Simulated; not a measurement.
# Te2OsSc6, a composed functional: a self-consistent calculation at fixed positions

Program: an electronic-structure code (development build), plane waves with its own PAW datasets. The cell is strained, with displaced atoms. It was generated, and needn't be a real material.

## Input

Lengths are in Å, energies in eV and positions fractional. Keys for the starting density, mixing and convergence are left out.

```yaml
crystal:
  lattice:
    - [7.839865, -0.019647, -0.025016]
    - [-3.936947, 6.745049, 0.030134]
    - [-0.012673, 0.010311, 3.972876]
  atoms:
    - { symbol: Te, position: [0.32418, 0.669328, 0.962998] }
    - { symbol: Te, position: [0.65721, 0.320398, 0.987746] }
    - { symbol: Os, position: [0.997454, 0.023466, 0.458251] }
    - { symbol: Sc, position: [0.643716, 0.993874, 0.500653] }
    - { symbol: Sc, position: [0.391604, 0.439961, 0.481836] }
    - { symbol: Sc, position: [0.984681, 0.586574, 0.530995] }
    - { symbol: Sc, position: [0.24, 0.002358, 0.970982] }
    - { symbol: Sc, position: [0.717034, 0.706445, 0.00745] }
    - { symbol: Sc, position: [0.958881, 0.213046, 0.968404] }
kpoints:
  mp_grid: { grid: [3, 3, 5], shift: [0.0, 0.5, 0.5] }
magnetization:
  spin_polarized: false
scf:
  occupations: { method: gaussian, width: 0.0425 }
  lower_state_search: "off"
hamiltonian:
  pseudopotentials: { kind: paw }
  xc: { exchange: rpbe, correlation: lyp }
basis:
  ecutwfc: 420
```

## Result

- Free energy: -38204.1695 eV per cell, -4244.9077 eV per atom (its zero depends on the PAW datasets)
- Energy extrapolated to zero smearing: -38204.1650 eV per cell
- Valence electrons: 114
- k-points at the start of the run: 23
- Spin: not polarised

Electrons near each atom are the smooth valence density's integral over a sphere (radii in Å: Te 1.40, Os 1.40, Sc 1.40). The spheres may overlap, only waves up to 11 Å⁻¹ are summed, and the values aren't ionic charges.

| Atom | Electrons |
|---|---|
| Te 1 | 14.32 |
| Te 2 | 14.31 |
| Os 3 | 14.85 |
| Sc 4 | 9.61 |
| Sc 5 | 9.51 |
| Sc 6 | 9.46 |
| Sc 7 | 9.52 |
| Sc 8 | 9.60 |
| Sc 9 | 9.82 |

Long-wave Fourier components of the smooth valence density, as its integral over the cell times exp(-iG·r), in electrons:

| h k l | d, Å | Re | Im |
|---|---|---|---|
| 1 -1 0 | 6.790 | 4.83 | 6.28 |
| 1 0 0 | 6.761 | 4.31 | 4.16 |
| 0 1 0 | 6.735 | 2.96 | -0.94 |
| 0 0 1 | 3.973 | 11.4 | 3.78 |
| 2 -1 0 | 3.920 | 11.1 | -1.04 |
| 1 -2 0 | 3.905 | 15.1 | 4.12 |
| 1 1 0 | 3.888 | 23.0 | -1.64 |
| 1 -1 -1 | 3.441 | -10.8 | 0.33 |
| 0 1 1 | 3.430 | -8.46 | -3.29 |
| 1 0 -1 | 3.429 | -13.8 | 0.18 |
| 1 0 1 | 3.421 | -9.62 | -1.37 |
| 1 -1 1 | 3.417 | -10.6 | -12.9 |
| 0 1 -1 | 3.414 | -6.19 | 2.54 |
| 2 -2 0 | 3.395 | -0.47 | 4.64 |

This state isn't known to be the ground state.
